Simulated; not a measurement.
# WC, r2SCAN: a self-consistent calculation at fixed positions

Program: an electronic-structure code (development build), plane waves with its own PAW datasets. The cell matches entry 2102271 of the Crystallography Open Database, at 0.973 times its volume per atom.

## Input

Lengths are in Å, energies in eV and positions fractional. Keys for the starting density, mixing and convergence are left out.

```yaml
crystal:
  lattice:
    - [2.8712398, 0.0, 0.0]
    - [-1.4356199, 2.48656462, 0.0]
    - [0.0, 0.0, 2.80415106]
  atoms:
    - { symbol: W, position: [0.0, 0.0, 0.0] }
    - { symbol: C, position: [0.66667, 0.33333, 0.5] }
kpoints:
  mp_grid: { grid: [7, 7, 6], shift: [0.0, 0.0, 0.0] }
magnetization:
  spin_polarized: false
scf:
  occupations: { method: tetrahedron }
  lower_state_search: "off"
hamiltonian:
  pseudopotentials: { kind: paw }
  xc: r2scan
basis:
  ecutwfc: 500
```

## Result

- Free energy: -10649.2691 eV per cell, -5324.6346 eV per atom (its zero depends on the PAW datasets)
- Valence electrons: 18
- k-points at the start of the run: 32
- Spin: not polarised

Electrons near each atom are the smooth valence density's integral over a sphere (radii in Å: W 1.40, C 1.06). The spheres may overlap, only waves up to 11 Å⁻¹ are summed, and the values aren't ionic charges.

| Atom | Electrons |
|---|---|
| W 1 | 13.14 |
| C 2 | 4.20 |

Long-wave Fourier components of the smooth valence density, as its integral over the cell times exp(-iG·r), in electrons:

| h k l | d, Å | Re | Im |
|---|---|---|---|
| 0 0 1 | 2.804 | 4.55 | 0.00 |
| 0 1 0 | 2.487 | 4.77 | -1.61 |
| 1 0 0 | 2.487 | 4.77 | 1.61 |
| 1 -1 0 | 2.487 | 4.77 | -1.61 |
| 0 1 1 | 1.861 | 3.82 | 0.91 |
| 0 1 -1 | 1.861 | 3.82 | 0.91 |
| 1 0 1 | 1.861 | 3.82 | -0.91 |
| 1 0 -1 | 1.861 | 3.82 | -0.91 |
| 1 -1 1 | 1.861 | 3.82 | 0.91 |
| 1 -1 -1 | 1.861 | 3.82 | 0.91 |
| 1 1 0 | 1.436 | 1.96 | 0.00 |
| 1 -2 0 | 1.436 | 1.96 | 0.00 |
| 2 -1 0 | 1.436 | 1.96 | 0.00 |
| 0 0 2 | 1.402 | 1.77 | 0.00 |

This state isn't known to be the ground state.
